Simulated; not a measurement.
# N2Zn2Li2, a composed functional: a self-consistent calculation at fixed positions

Program: an electronic-structure code (development build), plane waves with its own PAW datasets. The cell is strained, with displaced atoms. It was generated, and needn't be a real material.

## Input

Lengths are in Å, energies in eV and positions fractional. Keys for the starting density, mixing and convergence are left out.

```yaml
crystal:
  lattice:
    - [-2.454306, 4.917706, 2.525432]
    - [2.416621, 0.014681, 2.458386]
    - [2.429672, 2.44572, 0.00163]
  atoms:
    - { symbol: "N", position: [0.970426, 0.978758, 0.034511] }
    - { symbol: "N", position: [0.498513, 0.46141, 0.02772] }
    - { symbol: Zn, position: [0.373168, 0.143555, 0.748608] }
    - { symbol: Zn, position: [0.892588, 0.682866, 0.700582] }
    - { symbol: Li, position: [0.102157, 0.41768, 0.209516] }
    - { symbol: Li, position: [0.635691, 0.853431, 0.27646] }
kpoints:
  mp_grid: { grid: [3, 6, 6], shift: [0.5, 0.5, 0.0] }
magnetization:
  spin_polarized: false
scf:
  occupations: { method: fermi_dirac }
  lower_state_search: "off"
hamiltonian:
  pseudopotentials: { kind: paw }
  xc: { exchange: r2scan, correlation: pbe }
basis:
  ecutwfc: 500
```

## Result

- Free energy: -7832.1294 eV per cell, -1305.3549 eV per atom (its zero depends on the PAW datasets)
- Energy extrapolated to zero smearing: -7832.1294 eV per cell
- Valence electrons: 40
- k-points at the start of the run: 54
- Spin: not polarised

Electrons near each atom are the smooth valence density's integral over a sphere (radii in Å: N 1.02, Zn 1.40, Li 1.40). The spheres may overlap, only waves up to 11 Å⁻¹ are summed, and the values aren't ionic charges.

| Atom | Electrons |
|---|---|
| N 1 | 4.96 |
| N 2 | 4.84 |
| Zn 3 | 11.56 |
| Zn 4 | 11.86 |
| Li 5 | 3.71 |
| Li 6 | 3.84 |

Long-wave Fourier components of the smooth valence density, as the integral over the cell of the density times exp(-iG·r), in electrons:

| h k l | d, Å | Re | Im |
|---|---|---|---|
| 1 0 0 | 5.718 | 1.10 | 0.24 |
| 0 1 0 | 2.955 | 1.37 | 1.28 |
| 1 0 1 | 2.944 | 0.04 | -1.46 |
| 0 1 1 | 2.932 | 0.31 | -0.91 |
| 2 0 0 | 2.859 | 8.42 | 13.9 |
| 1 1 1 | 2.830 | 4.53 | -11.9 |
| 0 0 1 | 2.827 | 4.20 | 11.0 |
| 1 -1 0 | 2.808 | 9.26 | -13.1 |
| 1 1 0 | 2.474 | -12.1 | 5.95 |
| 2 0 1 | 2.448 | -12.4 | -1.28 |
| 1 -1 -1 | 2.432 | -12.7 | -0.08 |
| 2 1 1 | 2.267 | -1.71 | 0.21 |
| 1 0 -1 | 2.259 | -2.39 | -1.31 |
| 2 -1 0 | 2.234 | -1.01 | 1.90 |

This state isn't known to be the ground state.
